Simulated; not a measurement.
# Te2Th2O2, PBE: a self-consistent calculation at fixed positions

Program: an electronic-structure code (development build), plane waves with its own PAW datasets. The cell is strained, with displaced atoms. It was generated, and needn't be a real material.

## Input

Lengths are in Å, energies in eV and positions fractional. Keys for the starting density, mixing and convergence are left out.

```yaml
crystal:
  lattice:
    - [4.110187, -0.012263, 0.053563]
    - [-0.012263, 4.19454, -0.027527]
    - [0.098069, -0.050399, 7.647848]
  atoms:
    - { symbol: Te, position: [0.277286, 0.251032, 0.628027] }
    - { symbol: Te, position: [0.755524, 0.779142, 0.39475] }
    - { symbol: Th, position: [0.26728, 0.268393, 0.176709] }
    - { symbol: Th, position: [0.747092, 0.74182, 0.800339] }
    - { symbol: O, position: [0.717408, 0.292812, 0.004032] }
    - { symbol: O, position: [0.242953, 0.723991, 0.98188] }
kpoints:
  mp_grid: { grid: [5, 4, 3], shift: [0.0, 0.5, 0.0] }
magnetization:
  spin_polarized: false
scf:
  occupations: { method: fermi_dirac }
  lower_state_search: "off"
hamiltonian:
  pseudopotentials: { kind: paw }
  xc: pbe
basis:
  ecutwfc: 420
```

## Result

- Free energy: -41571.9211 eV per cell, -6928.6535 eV per atom (its zero depends on the PAW datasets)
- Energy extrapolated to zero smearing: -41571.9175 eV per cell
- Valence electrons: 68
- k-points at the start of the run: 30
- Spin: not polarised

Electrons near each atom are the smooth valence density's integral over a sphere (radii in Å: Te 1.40, Th 1.40, O 0.95). The spheres may overlap, only waves up to 11 Å⁻¹ are summed, and the values aren't ionic charges.

| Atom | Electrons |
|---|---|
| Te 1 | 14.29 |
| Te 2 | 14.25 |
| Th 3 | 8.50 |
| Th 4 | 8.51 |
| O 5 | 5.67 |
| O 6 | 5.65 |

Long-wave Fourier components of the smooth valence density, as its integral over the cell times exp(-iG·r), in electrons:

| h k l | d, Å | Re | Im |
|---|---|---|---|
| 0 0 1 | 7.645 | -2.73 | 2.60 |
| 0 1 0 | 4.194 | -1.27 | -0.02 |
| 1 0 0 | 4.109 | -3.24 | 0.11 |
| 0 0 2 | 3.823 | 4.21 | -0.59 |
| 0 1 -1 | 3.698 | -8.06 | -0.48 |
| 1 0 1 | 3.659 | 5.30 | -3.06 |
| 0 1 1 | 3.657 | -0.01 | -2.58 |
| 1 0 -1 | 3.581 | -5.61 | -0.79 |
| 1 -1 0 | 2.943 | 17.3 | -1.78 |
| 1 1 0 | 2.927 | -16.4 | 4.82 |
| 0 1 -2 | 2.844 | 22.3 | 0.04 |
| 1 0 2 | 2.836 | -21.2 | 4.03 |
| 0 1 2 | 2.807 | -24.2 | 3.52 |
| 1 -1 1 | 2.773 | -16.6 | -0.81 |

This state isn't known to be the ground state.
